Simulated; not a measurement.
# Os2, r2SCAN: a self-consistent calculation at fixed positions

Program: an electronic-structure code (development build), plane waves with its own PAW datasets. The cell matches entry 8104267 of the Crystallography Open Database, at 0.997 times its volume per atom.

## Input

Lengths are in Å, energies in eV and positions fractional. Keys for the starting density, mixing and convergence are left out.

```yaml
crystal:
  lattice:
    - [2.727041, 0.0, 0.0]
    - [-1.36352, 2.36169, 0.0]
    - [0.0, 0.0, 4.306043]
  atoms:
    - { symbol: Os, position: [0.3333, 0.6667, 0.25] }
    - { symbol: Os, position: [0.6666, 0.3333, 0.75] }
kpoints:
  mp_grid: { grid: [7, 7, 4], shift: [0.0, 0.0, 0.5] }
magnetization:
  spin_polarized: false
scf:
  occupations: { method: fermi_dirac, width: 0.0286 }
  lower_state_search: "off"
hamiltonian:
  pseudopotentials: { kind: paw }
  xc: r2scan
basis:
  ecutwfc: 500
```

## Result

- Free energy: -22795.1567 eV per cell, -11397.5784 eV per atom (its zero depends on the PAW datasets)
- Energy extrapolated to zero smearing: -22795.1519 eV per cell
- Valence electrons: 32
- k-points at the start of the run: 32
- Spin: not polarised

Electrons near each atom are the smooth valence density's integral over a sphere (radii in Å: Os 1.40). The spheres may overlap, only waves up to 11 Å⁻¹ are summed, and the values aren't ionic charges.

| Atom | Electrons |
|---|---|
| Os 1 | 15.24 |
| Os 2 | 15.24 |

Long-wave Fourier components of the smooth valence density, as its integral over the cell times exp(-iG·r), in electrons:

| h k l | d, Å | Re | Im |
|---|---|---|---|
| 0 1 0 | 2.362 | -6.69 | 0.00 |
| 1 0 0 | 2.362 | -6.70 | 0.00 |
| 1 -1 0 | 2.362 | -6.70 | 0.00 |
| 0 0 2 | 2.153 | -11.5 | 0.00 |
| 0 1 1 | 2.071 | 9.35 | 0.00 |
| 0 1 -1 | 2.071 | -9.35 | 0.00 |
| 1 0 1 | 2.071 | -9.34 | 0.00 |
| 1 0 -1 | 2.071 | 9.34 | 0.00 |
| 1 -1 1 | 2.071 | 9.34 | 0.00 |
| 1 -1 -1 | 2.071 | -9.34 | 0.00 |
| 0 1 2 | 1.591 | 3.03 | 0.00 |
| 0 1 -2 | 1.591 | 3.03 | 0.00 |
| 1 0 2 | 1.591 | 3.03 | 0.00 |
| 1 0 -2 | 1.591 | 3.03 | 0.00 |

This state isn't known to be the ground state.
